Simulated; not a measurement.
# Li2Br4Cs2, a composed functional: a self-consistent calculation at fixed positions

Program: an electronic-structure code (development build), plane waves with its own PAW datasets. The cell is a known structure type with other elements put in, at an estimated volume. It was generated, and needn't be a real material.

## Input

Lengths are in Å, energies in eV and positions fractional. Keys for the starting density, mixing and convergence are left out.

```yaml
crystal:
  lattice:
    - [0.0, 4.339799, 0.0]
    - [7.518075, -2.169899, 0.0]
    - [0.0, 0.0, -7.611554]
  atoms:
    - { symbol: Li, position: [0.1029, 0.2058, 0.25] }
    - { symbol: Li, position: [0.8971, 0.7942, 0.75] }
    - { symbol: Br, position: [0.0, 0.0, 0.0] }
    - { symbol: Br, position: [0.0, 0.0, 0.5] }
    - { symbol: Br, position: [0.3038, 0.6076, 0.75] }
    - { symbol: Br, position: [0.6962, 0.3924, 0.25] }
    - { symbol: Cs, position: [0.6271, 0.2542, 0.75] }
    - { symbol: Cs, position: [0.3729, 0.7458, 0.25] }
kpoints:
  mp_grid: { grid: [3, 1, 1], shift: [0, 0, 0] }
magnetization:
  spin_polarized: false
scf:
  occupations: { method: cold, width: 0.0881 }
hamiltonian:
  pseudopotentials: { kind: paw }
  xc: { exchange: pbesol, correlation: pbesol, exx: { coeff: 0.062 } }
basis:
  ecutwfc: 420
```

## Result

The hybrid ran on the mesh above. Its free energy and density were then corrected to a 4×3×3 mesh, by adding the change that a PBEsol run showed between the two meshes.

- Free energy: -22566.0050 eV per cell, -2820.7506 eV per atom (its zero depends on the PAW datasets)
- Valence electrons: 52
- k-points at the start of the run: 2
- Spin: not polarised

Electrons near each atom are the smooth valence density's integral over a sphere (radii in Å: Li 1.40, Br 1.40, Cs 1.40). The spheres may overlap, only waves up to 11 Å⁻¹ are summed, and the values aren't ionic charges.

| Atom | Electrons |
|---|---|
| Li 1 | 2.78 |
| Li 2 | 2.78 |
| Br 3 | 6.15 |
| Br 4 | 6.15 |
| Br 5 | 6.11 |
| Br 6 | 6.11 |
| Cs 7 | 6.70 |
| Cs 8 | 6.70 |

Long-wave Fourier components of the smooth valence density, as the integral over the cell of the density times exp(-iG·r), in electrons:

| h k l | d, Å | Re | Im |
|---|---|---|---|
| 0 1 0 | 7.518 | 3.77 | 0.00 |
| 0 1 1 | 5.349 | 0.88 | 0.00 |
| 0 1 -1 | 5.349 | -0.88 | 0.00 |
| 1 0 0 | 4.170 | 2.56 | 0.00 |
| 1 -1 0 | 4.170 | 2.56 | 0.00 |
| 0 0 2 | 3.806 | -12.9 | 0.00 |
| 0 2 0 | 3.759 | -2.17 | 0.00 |
| 1 0 1 | 3.657 | -0.96 | 0.00 |
| 1 0 -1 | 3.657 | 0.96 | 0.00 |
| 1 -1 1 | 3.657 | 0.96 | 0.00 |
| 1 -1 -1 | 3.657 | -0.96 | 0.00 |
| 0 1 2 | 3.396 | 11.8 | 0.00 |
| 0 1 -2 | 3.396 | 11.8 | 0.00 |
| 0 2 1 | 3.370 | 4.44 | 0.00 |

This state isn't known to be the ground state.
